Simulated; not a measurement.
# HgSnCu2S4, r2SCAN +U: a self-consistent calculation at fixed positions

Program: an electronic-structure code (development build), plane waves with its own PAW datasets. The cell is strained, with displaced atoms. It was generated, and needn't be a real material.

## Input

Lengths are in Å, energies in eV and positions fractional. Keys for the starting density, mixing and convergence are left out.

```yaml
crystal:
  lattice:
    - [-0.041694, 5.481046, -0.033501]
    - [5.497013, -0.041694, -0.007098]
    - [2.734567, 2.752277, -5.466963]
  atoms:
    - { symbol: Hg, position: [0.969406, 0.032625, 0.043332] }
    - { symbol: Sn, position: [0.53352, 0.428351, 0.012597] }
    - { symbol: Cu, position: [0.2222, 0.72137, 0.538252] }
    - { symbol: Cu, position: [0.785255, 0.236896, 0.527711] }
    - { symbol: S, position: [0.638483, 0.603007, 0.245925] }
    - { symbol: S, position: [0.421622, 0.8959, 0.695278] }
    - { symbol: S, position: [0.165969, 0.116035, 0.243879] }
    - { symbol: S, position: [0.85835, 0.42503, 0.692282] }
kpoints:
  mp_grid: { grid: [4, 4, 4], shift: [0.0, 0.5, 0.5] }
magnetization:
  spin_polarized: true
scf:
  occupations: { method: fermi_dirac }
hamiltonian:
  pseudopotentials: { kind: paw }
  xc: r2scan
  hubbard:
    projectors: all-electron-ortho-atomic
    sites: [{ species: Cu, l: d, u_eff: 4.17 }]
    double_counting: amf
basis:
  ecutwfc: 500
```

## Result

- Free energy: -36751.9727 eV per cell, -4593.9966 eV per atom (its zero depends on the PAW datasets)
- Energy extrapolated to zero smearing: -36751.9712 eV per cell
- Valence electrons: 96
- k-points at the start of the run: 32
- Spin: collinear, with every site's spin moment under 0.01 μB

Electrons near each atom are the smooth valence density's integral over a sphere (radii in Å: Hg 1.40, Sn 1.40, Cu 1.40, S 1.32). The spheres may overlap, only waves up to 11 Å⁻¹ are summed, and the values aren't ionic charges.

| Atom | Electrons |
|---|---|
| Hg 1 | 18.74 |
| Sn 2 | 12.71 |
| Cu 3 | 18.80 |
| Cu 4 | 19.05 |
| S 5 | 5.42 |
| S 6 | 5.36 |
| S 7 | 5.82 |
| S 8 | 6.05 |

Long-wave Fourier components of the smooth valence density, as its integral over the cell times exp(-iG·r), in electrons:

| h k l | d, Å | Re | Im |
|---|---|---|---|
| 0 0 1 | 5.446 | -9.12 | 1.23 |
| 1 0 1 | 4.920 | -0.78 | 2.04 |
| 0 1 1 | 4.912 | 4.23 | -11.8 |
| 0 1 0 | 4.902 | 3.97 | -7.79 |
| 1 0 0 | 4.872 | 10.3 | 6.10 |
| 1 -1 0 | 3.911 | -10.0 | 1.81 |
| 1 1 1 | 3.852 | -7.42 | 1.06 |
| 1 -1 1 | 3.187 | 48.2 | -25.2 |
| 1 -1 -1 | 3.167 | 49.4 | 15.9 |
| 1 1 2 | 3.160 | 45.3 | -4.06 |
| 1 1 0 | 3.129 | 47.5 | -6.07 |
| 1 0 2 | 3.044 | 9.13 | -3.03 |
| 0 1 2 | 3.033 | 2.38 | -11.0 |
| 0 1 -1 | 3.026 | 8.49 | -2.54 |

This state isn't known to be the ground state.
